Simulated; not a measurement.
# TaF3, PBE: a self-consistent calculation at fixed positions

Program: an electronic-structure code (development build), plane waves with its own PAW datasets. The cell is a known structure type with other elements put in, at an estimated volume, with no exact symmetry. It was generated, and needn't be a real material.

## Input

Lengths are in Å, energies in eV and positions fractional. Keys for the starting density, mixing and convergence are left out.

```yaml
crystal:
  lattice:
    - [3.87152693, -0.03254755, 0.00634535]
    - [-0.03254755, 3.85068515, 0.00110233]
    - [0.00634535, 0.00110233, 3.96761557]
  atoms:
    - { symbol: Ta, position: [0.988993, 0.010286, 0.000291] }
    - { symbol: F, position: [0.500119, 0.005025, 0.011241] }
    - { symbol: F, position: [0.998005, 0.509703, 0.957932] }
    - { symbol: F, position: [0.017178, 0.008152, 0.501546] }
kpoints:
  mp_grid: { grid: [5, 5, 5], shift: [0.5, 0.5, 0.5] }
magnetization:
  spin_polarized: false
scf:
  occupations: { method: fermi_dirac, width: 0.0857 }
hamiltonian:
  pseudopotentials: { kind: paw }
  xc: pbe
basis:
  ecutwfc: 420
```

## Result

- Free energy: -12357.6198 eV per cell, -3089.4050 eV per atom (its zero depends on the PAW datasets)
- Energy extrapolated to zero smearing: -12357.5657 eV per cell
- Valence electrons: 34
- k-points at the start of the run: 63
- Spin: not polarised

Electrons near each atom are the smooth valence density's integral over a sphere (radii in Å: Ta 1.40, F 0.96). The spheres may overlap, only waves up to 11 Å⁻¹ are summed, and the values aren't ionic charges.

| Atom | Electrons |
|---|---|
| Ta 1 | 12.25 |
| F 2 | 6.86 |
| F 3 | 6.86 |
| F 4 | 6.82 |

Long-wave Fourier components of the smooth valence density, as its integral over the cell times exp(-iG·r), in electrons:

| h k l | d, Å | Re | Im |
|---|---|---|---|
| 0 0 1 | 3.968 | 14.3 | 1.20 |
| 1 0 0 | 3.871 | 14.3 | 0.00 |
| 0 1 0 | 3.850 | 14.3 | -0.67 |
| 1 0 1 | 2.775 | 0.65 | 2.82 |
| 1 0 -1 | 2.766 | 0.67 | -0.72 |
| 0 1 1 | 2.764 | 0.87 | -1.67 |
| 0 1 -1 | 2.762 | 1.06 | 1.71 |
| 1 -1 0 | 2.753 | 0.75 | -0.03 |
| 1 1 0 | 2.707 | 0.65 | -0.37 |
| 1 -1 1 | 2.264 | -8.74 | -0.41 |
| 1 -1 -1 | 2.260 | -8.89 | 1.22 |
| 1 1 1 | 2.239 | -8.74 | 0.27 |
| 1 1 -1 | 2.233 | -8.65 | 1.89 |
| 0 0 2 | 1.984 | 14.8 | 1.35 |

This state isn't known to be the ground state.
